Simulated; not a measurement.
# I2CH2, CAM-B3LYP: a self-consistent calculation at fixed positions

Program: an electronic-structure code (development build), plane waves with its own PAW datasets. The cell is strained, with displaced atoms. It was generated, and needn't be a real material.

## Input

Lengths are in Å, energies in eV and positions fractional. Keys for the starting density, mixing and convergence are left out.

```yaml
crystal:
  lattice:
    - [-3.570112, 0.016678, 2.505657]
    - [3.560548, -0.036343, 2.490873]
    - [-0.051776, 6.662083, 2.471321]
  atoms:
    - { symbol: I, position: [0.098742, 0.103492, 0.273588] }
    - { symbol: I, position: [0.382758, 0.367701, 0.727997] }
    - { symbol: C, position: [0.012166, 0.033793, 0.984957] }
    - { symbol: H, position: [0.769465, 0.983808, 0.003803] }
    - { symbol: H, position: [0.992166, 0.784809, 0.005111] }
kpoints:
  mp_grid: { grid: [3, 3, 2], shift: [0, 0, 0] }
magnetization:
  spin_polarized: false
scf:
  occupations: { method: fermi_dirac, width: 0.0137 }
hamiltonian:
  pseudopotentials: { kind: paw }
  xc: cam_b3lyp
basis:
  ecutwfc: 420
```

## Result

The hybrid ran on the mesh above. Its free energy and density were then corrected to a 5×5×3 mesh, by adding the change that a BLYP run showed between the two meshes.

- Free energy: -15354.5428 eV per cell, -3070.9086 eV per atom (its zero depends on the PAW datasets)
- Valence electrons: 40
- k-points at the start of the run: 10
- Spin: not polarised

Electrons near each atom are the smooth valence density's integral over a sphere (radii in Å: I 1.40, C 1.06, H 0.66). The spheres may overlap, only waves up to 11 Å⁻¹ are summed, and the values aren't ionic charges.

| Atom | Electrons |
|---|---|
| I 1 | 15.09 |
| I 2 | 15.17 |
| C 3 | 4.37 |
| H 4 | 1.03 |
| H 5 | 0.95 |

Long-wave Fourier components of the smooth valence density, as its integral over the cell times exp(-iG·r), in electrons:

| h k l | d, Å | Re | Im |
|---|---|---|---|
| 0 0 1 | 6.671 | 0.99 | 0.27 |
| 0 1 0 | 3.921 | 5.21 | -16.2 |
| 1 0 1 | 3.921 | 4.59 | -15.8 |
| 1 0 0 | 3.917 | 4.57 | -14.7 |
| 0 1 1 | 3.889 | 5.06 | -14.9 |
| 1 -1 0 | 3.565 | 25.8 | -0.35 |
| 0 0 2 | 3.336 | -17.4 | 0.65 |
| 1 -1 1 | 3.163 | 1.13 | 0.57 |
| 1 -1 -1 | 3.126 | -1.37 | 0.21 |
| 0 1 -1 | 3.031 | 1.39 | 16.8 |
| 1 0 2 | 3.017 | 2.20 | 17.6 |
| 1 0 -1 | 3.012 | 1.89 | 17.8 |
| 0 1 2 | 2.986 | 1.71 | 17.8 |
| 1 1 1 | 2.498 | -14.6 | -1.69 |

This state isn't known to be the ground state.
